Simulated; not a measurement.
# Cr8As6, PBE: a self-consistent calculation at fixed positions

Program: an electronic-structure code (development build), plane waves with its own PAW datasets. The cell is disordered. It was generated, and needn't be a real material.

## Input

Lengths are in Å, energies in eV and positions fractional. Keys for the starting density, mixing and convergence are left out.

```yaml
crystal:
  lattice:
    - [6.009497, -0.589996, -1.028616]
    - [-1.447835, 5.97425, -0.050447]
    - [0.0579, -0.913019, 6.121938]
  atoms:
    - { symbol: Cr, position: [0.781671, 0.44492, 0.11914] }
    - { symbol: As, position: [0.95495, 0.354793, 0.792165] }
    - { symbol: Cr, position: [0.48056, 0.648264, 0.421692] }
    - { symbol: As, position: [0.385197, 0.870637, 0.110328] }
    - { symbol: Cr, position: [0.337875, 0.258232, 0.122078] }
    - { symbol: Cr, position: [0.621523, 0.121012, 0.474698] }
    - { symbol: As, position: [0.559816, 0.579599, 0.81484] }
    - { symbol: Cr, position: [0.030099, 0.262083, 0.366107] }
    - { symbol: As, position: [0.293898, 0.764001, 0.723491] }
    - { symbol: As, position: [0.671279, 0.036448, 0.904384] }
    - { symbol: As, position: [0.753663, 0.853185, 0.200083] }
    - { symbol: Cr, position: [0.115557, 0.808632, 0.366179] }
    - { symbol: Cr, position: [0.982138, 0.795694, 0.916165] }
    - { symbol: Cr, position: [0.301382, 0.16624, 0.694285] }
kpoints:
  mp_grid: { grid: [3, 3, 3], shift: [0.0, 0.5, 0.5] }
magnetization:
  spin_polarized: false
scf:
  occupations: { method: fermi_dirac }
  lower_state_search: "off"
hamiltonian:
  pseudopotentials: { kind: paw }
  xc: pbe
basis:
  ecutwfc: 420
```

## Result

- Free energy: -56145.2885 eV per cell, -4010.3777 eV per atom (its zero depends on the PAW datasets)
- Energy extrapolated to zero smearing: -56144.9519 eV per cell
- Valence electrons: 202
- k-points at the start of the run: 14
- Spin: not polarised

Electrons near each atom are the smooth valence density's integral over a sphere (radii in Å: Cr 1.40, As 1.40). The spheres may overlap, only waves up to 11 Å⁻¹ are summed, and the values aren't ionic charges.

| Atom | Electrons |
|---|---|
| Cr 1 | 13.58 |
| As 2 | 14.25 |
| Cr 3 | 13.45 |
| As 4 | 14.91 |
| Cr 5 | 13.30 |
| Cr 6 | 13.44 |
| As 7 | 14.58 |
| Cr 8 | 13.29 |
| As 9 | 14.84 |
| As 10 | 14.70 |
| As 11 | 14.87 |
| Cr 12 | 13.56 |
| Cr 13 | 13.65 |
| Cr 14 | 13.46 |

Long-wave Fourier components of the smooth valence density, as its integral over the cell times exp(-iG·r), in electrons:

| h k l | d, Å | Re | Im |
|---|---|---|---|
| 0 0 1 | 5.986 | 16.5 | -1.15 |
| 0 1 0 | 5.683 | 13.9 | 11.3 |
| 1 0 0 | 5.672 | -14.5 | -0.33 |
| 1 -1 0 | 4.991 | -13.0 | 4.65 |
| 0 1 -1 | 4.646 | -3.98 | 14.9 |
| 1 0 -1 | 4.619 | -7.57 | 20.5 |
| 1 -1 1 | 3.845 | 3.15 | -21.4 |
| 1 -1 -1 | 3.821 | 3.38 | -4.79 |
| 1 0 1 | 3.750 | 8.54 | 12.8 |
| 0 1 1 | 3.742 | 4.17 | -0.04 |
| 1 1 0 | 3.452 | -0.74 | -14.7 |
| 1 1 -1 | 3.387 | -18.3 | -4.37 |
| 1 -2 0 | 3.000 | -20.0 | 0.34 |
| 2 -1 0 | 2.995 | -23.4 | -13.8 |

This state isn't known to be the ground state.
